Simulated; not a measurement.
# Al4Pt4La4, r2SCAN: a self-consistent calculation at fixed positions

Program: an electronic-structure code (development build), plane waves with its own PAW datasets. The cell is a known structure type with other elements put in, then strained and with its atoms displaced. It was generated, and needn't be a real material.

## Input

Lengths are in Å, energies in eV and positions fractional. Keys for the starting density, mixing and convergence are left out.

```yaml
crystal:
  lattice:
    - [7.445568, -0.159739, -0.079441]
    - [-0.099125, 4.568634, -0.046013]
    - [-0.085781, -0.080066, 7.953787]
  atoms:
    - { symbol: Al, position: [0.111339, 0.216933, 0.088569] }
    - { symbol: Al, position: [0.355842, 0.689151, 0.535492] }
    - { symbol: Al, position: [0.599923, 0.265126, 0.412971] }
    - { symbol: Al, position: [0.876135, 0.719334, 0.921497] }
    - { symbol: Pt, position: [0.250544, 0.201451, 0.385039] }
    - { symbol: Pt, position: [0.190945, 0.744401, 0.887466] }
    - { symbol: Pt, position: [0.770858, 0.200901, 0.102734] }
    - { symbol: Pt, position: [0.742428, 0.795048, 0.639945] }
    - { symbol: La, position: [0.016157, 0.213144, 0.656617] }
    - { symbol: La, position: [0.416721, 0.794555, 0.185339] }
    - { symbol: La, position: [0.514214, 0.270534, 0.817957] }
    - { symbol: La, position: [0.950257, 0.75753, 0.310573] }
kpoints:
  mp_grid: { grid: [3, 4, 3], shift: [0.0, 0.0, 0.0] }
magnetization:
  spin_polarized: false
scf:
  occupations: { method: gaussian, width: 0.0465 }
  lower_state_search: "off"
hamiltonian:
  pseudopotentials: { kind: paw }
  xc: r2scan
basis:
  ecutwfc: 500
```

## Result

- Free energy: -77378.7764 eV per cell, -6448.2314 eV per atom (its zero depends on the PAW datasets)
- Energy extrapolated to zero smearing: -77378.7734 eV per cell
- Valence electrons: 128
- k-points at the start of the run: 19
- Spin: not polarised

Electrons near each atom are the smooth valence density's integral over a sphere (radii in Å: Al 1.40, Pt 1.40, La 1.40). The spheres may overlap, only waves up to 11 Å⁻¹ are summed, and the values aren't ionic charges.

| Atom | Electrons |
|---|---|
| Al 1 | 2.21 |
| Al 2 | 2.08 |
| Al 3 | 2.01 |
| Al 4 | 2.34 |
| Pt 5 | 17.26 |
| Pt 6 | 17.10 |
| Pt 7 | 17.06 |
| Pt 8 | 17.09 |
| La 9 | 8.33 |
| La 10 | 8.36 |
| La 11 | 8.18 |
| La 12 | 8.29 |

Long-wave Fourier components of the smooth valence density, as its integral over the cell times exp(-iG·r), in electrons:

| h k l | d, Å | Re | Im |
|---|---|---|---|
| 0 0 1 | 7.951 | 1.57 | 0.79 |
| 1 0 0 | 7.439 | 8.25 | -1.21 |
| 1 0 -1 | 5.493 | 3.54 | 0.92 |
| 1 0 1 | 5.373 | -6.86 | 3.01 |
| 0 1 0 | 4.565 | 14.5 | 0.69 |
| 0 1 -1 | 3.995 | 13.6 | 6.35 |
| 0 0 2 | 3.976 | -6.87 | -0.35 |
| 1 -1 0 | 3.968 | 1.05 | -0.39 |
| 0 1 1 | 3.924 | -18.6 | -1.96 |
| 1 1 0 | 3.817 | 1.94 | 6.72 |
| 2 0 0 | 3.720 | -29.9 | -0.63 |
| 1 -1 1 | 3.560 | -36.0 | 3.15 |
| 1 -1 -1 | 3.542 | -35.3 | -4.22 |
| 1 0 -2 | 3.539 | -40.6 | -3.12 |

This state isn't known to be the ground state.
